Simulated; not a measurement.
# Dy4InGe4Ni2, PBE: a self-consistent calculation at fixed positions

Program: an electronic-structure code (development build), plane waves with its own PAW datasets. The cell is strained, with displaced atoms. It was generated, and needn't be a real material.

## Input

Lengths are in Å, energies in eV and positions fractional. Keys for the starting density, mixing and convergence are left out.

```yaml
crystal:
  lattice:
    - [0.112347, 4.164278, 0.019881]
    - [7.694441, -1.876996, 0.126973]
    - [2.131175, 0.02821, -6.465252]
  atoms:
    - { symbol: Dy, position: [0.395566, 0.823799, 0.31184] }
    - { symbol: Dy, position: [0.633482, 0.176821, 0.613449] }
    - { symbol: Dy, position: [0.334229, 0.68215, 0.929747] }
    - { symbol: Dy, position: [0.677972, 0.27592, 0.026603] }
    - { symbol: In, position: [0.952916, 0.000585, 0.997677] }
    - { symbol: Ge, position: [0.207361, 0.39336, 0.744308] }
    - { symbol: Ge, position: [0.791167, 0.619574, 0.260205] }
    - { symbol: Ge, position: [0.043995, 0.108882, 0.391784] }
    - { symbol: Ge, position: [0.971154, 0.879584, 0.647295] }
    - { symbol: Ni, position: [0.178519, 0.447712, 0.357175] }
    - { symbol: Ni, position: [0.746462, 0.551324, 0.670411] }
kpoints:
  mp_grid: { grid: [5, 3, 3], shift: [0.5, 0.5, 0.5] }
magnetization:
  spin_polarized: false
scf:
  occupations: { method: fermi_dirac }
  lower_state_search: "off"
hamiltonian:
  pseudopotentials: { kind: paw }
  xc: pbe
basis:
  ecutwfc: 420
```

## Result

- Free energy: -76868.4258 eV per cell, -6988.0387 eV per atom (its zero depends on the PAW datasets)
- Energy extrapolated to zero smearing: -76866.9791 eV per cell
- Valence electrons: 185
- k-points at the start of the run: 23
- Spin: not polarised

Electrons near each atom are the smooth valence density's integral over a sphere (radii in Å: Dy 1.40, In 1.40, Ge 1.40, Ni 1.38). The spheres may overlap, only waves up to 11 Å⁻¹ are summed, and the values aren't ionic charges.

| Atom | Electrons |
|---|---|
| Dy 1 | 18.11 |
| Dy 2 | 18.12 |
| Dy 3 | 17.99 |
| Dy 4 | 18.07 |
| In 5 | 11.71 |
| Ge 6 | 13.29 |
| Ge 7 | 13.24 |
| Ge 8 | 13.51 |
| Ge 9 | 13.45 |
| Ni 10 | 17.71 |
| Ni 11 | 17.74 |

Long-wave Fourier components of the smooth valence density, as its integral over the cell times exp(-iG·r), in electrons:

| h k l | d, Å | Re | Im |
|---|---|---|---|
| 0 1 0 | 7.396 | -15.1 | -0.06 |
| 0 0 1 | 6.502 | -12.7 | 3.79 |
| 0 1 1 | 5.811 | 8.88 | -0.84 |
| 0 1 -1 | 4.293 | -10.5 | 9.45 |
| 1 0 0 | 4.061 | 6.63 | 5.88 |
| 1 -1 0 | 3.950 | -7.52 | 8.50 |
| 0 2 1 | 3.723 | -16.6 | 2.43 |
| 0 2 0 | 3.698 | -2.05 | -6.23 |
| 1 0 1 | 3.564 | -24.9 | 0.41 |
| 1 -1 -1 | 3.514 | -23.5 | -3.79 |
| 0 1 2 | 3.366 | 10.3 | -27.6 |
| 1 0 -1 | 3.336 | 2.37 | 2.29 |
| 1 1 0 | 3.267 | 22.5 | 1.11 |
| 1 -1 1 | 3.253 | 3.42 | 10.2 |

This state isn't known to be the ground state.
